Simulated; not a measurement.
# La2Rh2, revPBE: a self-consistent calculation at fixed positions

Program: an electronic-structure code (development build), plane waves with its own PAW datasets. The cell is a known structure type with other elements put in, at an estimated volume. It was generated, and needn't be a real material.

## Input

Lengths are in Å, energies in eV and positions fractional. Keys for the starting density, mixing and convergence are left out.

```yaml
crystal:
  lattice:
    - [4.580879, 0.0, 0.0]
    - [0.0, 4.580879, 0.0]
    - [0.0, 0.0, 4.403547]
  atoms:
    - { symbol: La, position: [0.0, 0.5, 0.5] }
    - { symbol: La, position: [0.5, 0.0, 0.5] }
    - { symbol: Rh, position: [0.0, 0.0, 0.0] }
    - { symbol: Rh, position: [0.5, 0.5, 0.0] }
kpoints:
  mp_grid: { grid: [4, 4, 4], shift: [0.0, 0.0, 0.0] }
magnetization:
  spin_polarized: false
scf:
  occupations: { method: cold, width: 0.1985 }
  lower_state_search: "off"
hamiltonian:
  pseudopotentials: { kind: paw }
  xc: revpbe
basis:
  ecutwfc: 420
```

## Result

- Free energy: -25331.8508 eV per cell, -6332.9627 eV per atom (its zero depends on the PAW datasets)
- Energy extrapolated to zero smearing: -25331.8486 eV per cell
- Valence electrons: 56
- k-points at the start of the run: 18
- Spin: not polarised

Electrons near each atom are the smooth valence density's integral over a sphere (radii in Å: La 1.40, Rh 1.40). The spheres may overlap, only waves up to 11 Å⁻¹ are summed, and the values aren't ionic charges.

| Atom | Electrons |
|---|---|
| La 1 | 8.36 |
| La 2 | 8.36 |
| Rh 3 | 16.10 |
| Rh 4 | 16.10 |

Long-wave Fourier components of the smooth valence density, as the integral over the cell of the density times exp(-iG·r), in electrons:

| h k l | d, Å | Re | Im |
|---|---|---|---|
| 0 0 1 | 4.404 | 14.2 | 0.00 |
| 1 1 0 | 3.239 | 13.7 | 0.00 |
| 1 -1 0 | 3.239 | 13.7 | 0.00 |
| 1 1 1 | 2.609 | 24.8 | 0.00 |
| 1 1 -1 | 2.609 | 24.8 | 0.00 |
| 1 -1 1 | 2.609 | 24.8 | 0.00 |
| 1 -1 -1 | 2.609 | 24.8 | 0.00 |
| 0 2 0 | 2.290 | 20.6 | 0.00 |
| 2 0 0 | 2.290 | 20.6 | 0.00 |
| 0 0 2 | 2.202 | 19.1 | 0.00 |
| 0 2 1 | 2.032 | 10.6 | 0.00 |
| 0 2 -1 | 2.032 | 10.6 | 0.00 |
| 2 0 1 | 2.032 | 10.6 | 0.00 |
| 2 0 -1 | 2.032 | 10.6 | 0.00 |

This state isn't known to be the ground state.
